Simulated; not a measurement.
# In2Te4Li2, a composed functional: a self-consistent calculation at fixed positions

Program: an electronic-structure code (development build), plane waves with its own PAW datasets. The cell is a known structure type with other elements put in, at an estimated volume, with no exact symmetry. It was generated, and needn't be a real material.

## Input

Lengths are in Å, energies in eV and positions fractional. Keys for the starting density, mixing and convergence are left out.

```yaml
crystal:
  lattice:
    - [-4.03320302, 3.99632083, 3.4781678]
    - [4.0250612, -4.02248048, 3.49894108]
    - [4.05607601, 4.04535348, -3.50832806]
  atoms:
    - { symbol: In, position: [0.764142, 0.274511, 0.498426] }
    - { symbol: In, position: [0.237289, 0.750206, 0.508495] }
    - { symbol: Te, position: [0.673318, 0.175508, 0.826891] }
    - { symbol: Te, position: [0.166549, 0.317034, 0.496149] }
    - { symbol: Te, position: [0.325567, 0.82817, 0.155747] }
    - { symbol: Te, position: [0.83715, 0.686153, 0.526842] }
    - { symbol: Li, position: [0.256959, 0.253292, 0.002304] }
    - { symbol: Li, position: [0.727274, 0.734639, 0.997882] }
kpoints:
  mp_grid: { grid: [4, 4, 3], shift: [0.0, 0.0, 0.0] }
magnetization:
  spin_polarized: false
scf:
  occupations: { method: fermi_dirac }
  lower_state_search: "off"
hamiltonian:
  pseudopotentials: { kind: paw }
  xc: { exchange: r2scan, correlation: pbesol }
basis:
  ecutwfc: 500
```

## Result

- Free energy: -39673.9355 eV per cell, -4959.2419 eV per atom (its zero depends on the PAW datasets)
- Energy extrapolated to zero smearing: -39673.9355 eV per cell
- Valence electrons: 96
- k-points at the start of the run: 26
- Spin: not polarised

Electrons near each atom are the smooth valence density's integral over a sphere (radii in Å: In 1.40, Te 1.40, Li 1.40). The spheres may overlap, only waves up to 11 Å⁻¹ are summed, and the values aren't ionic charges.

| Atom | Electrons |
|---|---|
| In 1 | 11.77 |
| In 2 | 11.68 |
| Te 3 | 14.30 |
| Te 4 | 14.30 |
| Te 5 | 14.24 |
| Te 6 | 14.37 |
| Li 7 | 2.19 |
| Li 8 | 2.19 |

Long-wave Fourier components of the smooth valence density, as the integral over the cell of the density times exp(-iG·r), in electrons:

| h k l | d, Å | Re | Im |
|---|---|---|---|
| 0 0 1 | 5.716 | -30.0 | 3.17 |
| 1 -1 0 | 5.684 | -28.2 | -1.94 |
| 0 1 -1 | 5.290 | 1.00 | 1.61 |
| 1 0 -1 | 5.287 | -0.09 | -1.45 |
| 0 1 0 | 5.275 | -0.22 | 0.07 |
| 1 0 0 | 5.250 | 2.67 | -0.24 |
| 1 -1 -1 | 4.040 | -4.85 | 1.17 |
| 1 -1 1 | 4.021 | -1.13 | 1.01 |
| 1 1 -1 | 3.489 | 22.5 | 0.40 |
| 1 0 -2 | 3.219 | 28.7 | -1.11 |
| 0 1 -2 | 3.215 | -33.4 | 0.97 |
| 0 1 1 | 3.205 | 26.6 | 0.25 |
| 1 -2 0 | 3.203 | -27.8 | -0.26 |
| 1 -2 1 | 3.201 | 28.6 | -0.64 |

This state isn't known to be the ground state.
